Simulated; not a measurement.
# Te2Th2O2, r2SCAN: a self-consistent calculation at fixed positions

Program: an electronic-structure code (development build), plane waves with its own PAW datasets. The cell is a known structure type with other elements put in, at an estimated volume. It was generated, and needn't be a real material.

## Input

Lengths are in Å, energies in eV and positions fractional. Keys for the starting density, mixing and convergence are left out.

```yaml
crystal:
  lattice:
    - [4.143819, 0.0, 0.0]
    - [0.0, 4.143819, 0.0]
    - [0.0, 0.0, 7.747454]
  atoms:
    - { symbol: Te, position: [0.0, 0.5, 0.635] }
    - { symbol: Te, position: [0.5, 0.0, 0.365] }
    - { symbol: Th, position: [0.0, 0.5, 0.17] }
    - { symbol: Th, position: [0.5, 0.0, 0.83] }
    - { symbol: O, position: [0.0, 0.0, 0.0] }
    - { symbol: O, position: [0.5, 0.5, 0.0] }
kpoints:
  mp_grid: { grid: [4, 4, 3], shift: [0.5, 0.5, 0.0] }
magnetization:
  spin_polarized: false
scf:
  occupations: { method: fermi_dirac }
  lower_state_search: "off"
hamiltonian:
  pseudopotentials: { kind: paw }
  xc: r2scan
basis:
  ecutwfc: 500
```

## Result

- Free energy: -41628.0449 eV per cell, -6938.0075 eV per atom (its zero depends on the PAW datasets)
- Energy extrapolated to zero smearing: -41628.0448 eV per cell
- Valence electrons: 68
- k-points at the start of the run: 6
- Spin: not polarised

Electrons near each atom are the smooth valence density's integral over a sphere (radii in Å: Te 1.40, Th 1.40, O 0.95). The spheres may overlap, only waves up to 11 Å⁻¹ are summed, and the values aren't ionic charges.

| Atom | Electrons |
|---|---|
| Te 1 | 14.27 |
| Te 2 | 14.27 |
| Th 3 | 8.45 |
| Th 4 | 8.45 |
| O 5 | 5.74 |
| O 6 | 5.74 |

Long-wave Fourier components of the smooth valence density, as its integral over the cell times exp(-iG·r), in electrons:

| h k l | d, Å | Re | Im |
|---|---|---|---|
| 0 0 1 | 7.747 | 1.62 | 0.00 |
| 0 0 2 | 3.874 | 1.05 | 0.00 |
| 0 1 1 | 3.654 | 0.00 | -7.27 |
| 0 1 -1 | 3.654 | 0.00 | 7.27 |
| 1 0 1 | 3.654 | 0.00 | 7.27 |
| 1 0 -1 | 3.654 | 0.00 | -7.27 |
| 1 1 0 | 2.930 | -16.7 | 0.00 |
| 1 -1 0 | 2.930 | -16.7 | 0.00 |
| 0 1 2 | 2.830 | 0.00 | 23.4 |
| 0 1 -2 | 2.830 | 0.00 | -23.4 |
| 1 0 2 | 2.830 | 0.00 | -23.4 |
| 1 0 -2 | 2.830 | 0.00 | 23.4 |
| 1 1 1 | 2.741 | 17.0 | 0.00 |
| 1 1 -1 | 2.741 | 17.0 | 0.00 |

This state isn't known to be the ground state.
